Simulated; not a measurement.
# ZnF6Sn, PBE: a self-consistent calculation at fixed positions

Program: an electronic-structure code (development build), plane waves with its own PAW datasets. The cell is strained, with displaced atoms. It was generated, and needn't be a real material.

## Input

Lengths are in Å, energies in eV and positions fractional. Keys for the starting density, mixing and convergence are left out.

```yaml
crystal:
  lattice:
    - [5.277095, 0.004713, -0.007792]
    - [-2.634466, 4.599405, 0.011256]
    - [-2.644059, 1.53906, 4.683186]
  atoms:
    - { symbol: Zn, position: [0.509522, 0.540452, 0.492815] }
    - { symbol: F, position: [0.422223, 0.989452, 0.251059] }
    - { symbol: F, position: [0.016423, 0.198393, 0.232974] }
    - { symbol: F, position: [0.785876, 0.600899, 0.258357] }
    - { symbol: F, position: [0.566648, 0.005794, 0.747632] }
    - { symbol: F, position: [0.953187, 0.792171, 0.738752] }
    - { symbol: F, position: [0.175493, 0.382384, 0.756098] }
    - { symbol: Sn, position: [0.987159, 0.014125, 0.963099] }
kpoints:
  mp_grid: { grid: [4, 4, 4], shift: [0.5, 0.5, 0.5] }
magnetization:
  spin_polarized: false
scf:
  occupations: { method: fermi_dirac }
  lower_state_search: "off"
hamiltonian:
  pseudopotentials: { kind: paw }
  xc: pbe
basis:
  ecutwfc: 420
```

## Result

- Free energy: -14193.6034 eV per cell, -1774.2004 eV per atom (its zero depends on the PAW datasets)
- Energy extrapolated to zero smearing: -14193.6034 eV per cell
- Valence electrons: 68
- k-points at the start of the run: 32
- Spin: not polarised

Electrons near each atom are the smooth valence density's integral over a sphere (radii in Å: Zn 1.40, F 0.96, Sn 1.40). The spheres may overlap, only waves up to 11 Å⁻¹ are summed, and the values aren't ionic charges.

| Atom | Electrons |
|---|---|
| Zn 1 | 10.57 |
| F 2 | 6.65 |
| F 3 | 6.66 |
| F 4 | 6.66 |
| F 5 | 6.70 |
| F 6 | 6.70 |
| F 7 | 6.80 |
| Sn 8 | 12.98 |

Long-wave Fourier components of the smooth valence density, as the integral over the cell of the density times exp(-iG·r), in electrons:

| h k l | d, Å | Re | Im |
|---|---|---|---|
| 0 0 1 | 4.677 | 0.39 | 1.86 |
| 0 1 0 | 4.368 | 7.35 | 1.31 |
| 1 -1 -1 | 4.354 | 6.45 | -0.30 |
| 1 0 0 | 4.354 | 5.72 | 2.73 |
| 0 1 1 | 3.853 | 15.0 | -1.88 |
| 1 0 -1 | 3.838 | 15.2 | -4.07 |
| 1 -1 0 | 3.825 | 16.8 | 3.82 |
| 1 -1 -2 | 2.789 | 15.9 | -1.27 |
| 0 1 -1 | 2.785 | 17.7 | -6.04 |
| 1 0 1 | 2.784 | 18.6 | 2.43 |
| 1 1 0 | 2.654 | -1.90 | -4.34 |
| 1 -2 -1 | 2.650 | 5.51 | 3.36 |
| 2 -1 -1 | 2.639 | -0.41 | -0.15 |
| 0 1 2 | 2.399 | -6.43 | 2.52 |

This state isn't known to be the ground state.
